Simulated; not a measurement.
# Se8Cu4Ce4, r2SCAN: a self-consistent calculation at fixed positions

Program: an electronic-structure code (development build), plane waves with its own PAW datasets. The cell is disordered. It was generated, and needn't be a real material.

## Input

Lengths are in Å, energies in eV and positions fractional. Keys for the starting density, mixing and convergence are left out.

```yaml
crystal:
  lattice:
    - [6.403887, -0.069046, -0.358717]
    - [-1.254918, 6.62909, -0.067743]
    - [-0.049562, 0.097851, 8.812911]
  atoms:
    - { symbol: Se, position: [0.84213, 0.427503, 0.539513] }
    - { symbol: Se, position: [0.586217, 0.665555, 0.905548] }
    - { symbol: Se, position: [0.535453, 0.135839, 0.539478] }
    - { symbol: Se, position: [0.665705, 0.649826, 0.226225] }
    - { symbol: Se, position: [0.291095, 0.03975, 0.270393] }
    - { symbol: Se, position: [0.738113, 0.735596, 0.647509] }
    - { symbol: Se, position: [0.504591, 0.971025, 0.036454] }
    - { symbol: Se, position: [0.632628, 0.350701, 0.05065] }
    - { symbol: Cu, position: [0.459135, 0.784694, 0.423955] }
    - { symbol: Cu, position: [0.269617, 0.436821, 0.285929] }
    - { symbol: Cu, position: [0.042611, 0.776022, 0.450043] }
    - { symbol: Cu, position: [0.719724, 0.062074, 0.796846] }
    - { symbol: Ce, position: [0.839761, 0.113202, 0.29256] }
    - { symbol: Ce, position: [0.043878, 0.690183, 0.035564] }
    - { symbol: Ce, position: [0.155365, 0.210834, 0.974485] }
    - { symbol: Ce, position: [0.303952, 0.450689, 0.640996] }
kpoints:
  mp_grid: { grid: [3, 3, 2], shift: [0.0, 0.0, 0.5] }
magnetization:
  spin_polarized: false
scf:
  occupations: { method: fermi_dirac }
  lower_state_search: standard
hamiltonian:
  pseudopotentials: { kind: paw }
  xc: r2scan
basis:
  ecutwfc: 500
```

## Result

- Free energy: -96710.1721 eV per cell, -6044.3858 eV per atom (its zero depends on the PAW datasets)
- Energy extrapolated to zero smearing: -96709.6544 eV per cell
- Valence electrons: 252
- k-points at the start of the run: 9
- Spin: not polarised

Electrons near each atom are the smooth valence density's integral over a sphere (radii in Å: Se 1.40, Cu 1.40, Ce 1.40). The spheres may overlap, only waves up to 11 Å⁻¹ are summed, and the values aren't ionic charges.

| Atom | Electrons |
|---|---|
| Se 1 | 15.16 |
| Se 2 | 15.18 |
| Se 3 | 15.17 |
| Se 4 | 15.13 |
| Se 5 | 15.16 |
| Se 6 | 15.12 |
| Se 7 | 15.25 |
| Se 8 | 15.21 |
| Cu 9 | 18.58 |
| Cu 10 | 18.32 |
| Cu 11 | 18.30 |
| Cu 12 | 18.32 |
| Ce 13 | 9.32 |
| Ce 14 | 9.32 |
| Ce 15 | 9.40 |
| Ce 16 | 9.30 |

Long-wave Fourier components of the smooth valence density, as its integral over the cell times exp(-iG·r), in electrons:

| h k l | d, Å | Re | Im |
|---|---|---|---|
| 0 0 1 | 8.796 | -17.8 | -27.3 |
| 0 1 0 | 6.616 | 2.79 | 20.6 |
| 1 0 0 | 6.278 | -44.3 | 26.3 |
| 0 1 -1 | 5.314 | 1.81 | -22.7 |
| 1 0 -1 | 5.268 | 24.9 | 6.59 |
| 0 1 1 | 5.261 | 9.03 | -12.0 |
| 1 -1 0 | 5.078 | -3.73 | 3.93 |
| 1 0 1 | 4.965 | -54.4 | 9.70 |
| 1 -1 -1 | 4.481 | 28.4 | 9.57 |
| 0 0 2 | 4.398 | 21.5 | 8.29 |
| 1 -1 1 | 4.319 | -0.35 | 2.14 |
| 1 1 0 | 4.165 | -24.2 | 0.95 |
| 1 1 -1 | 3.836 | 19.6 | -7.04 |
| 1 0 -2 | 3.713 | -23.3 | 3.94 |

This state isn't known to be the ground state.
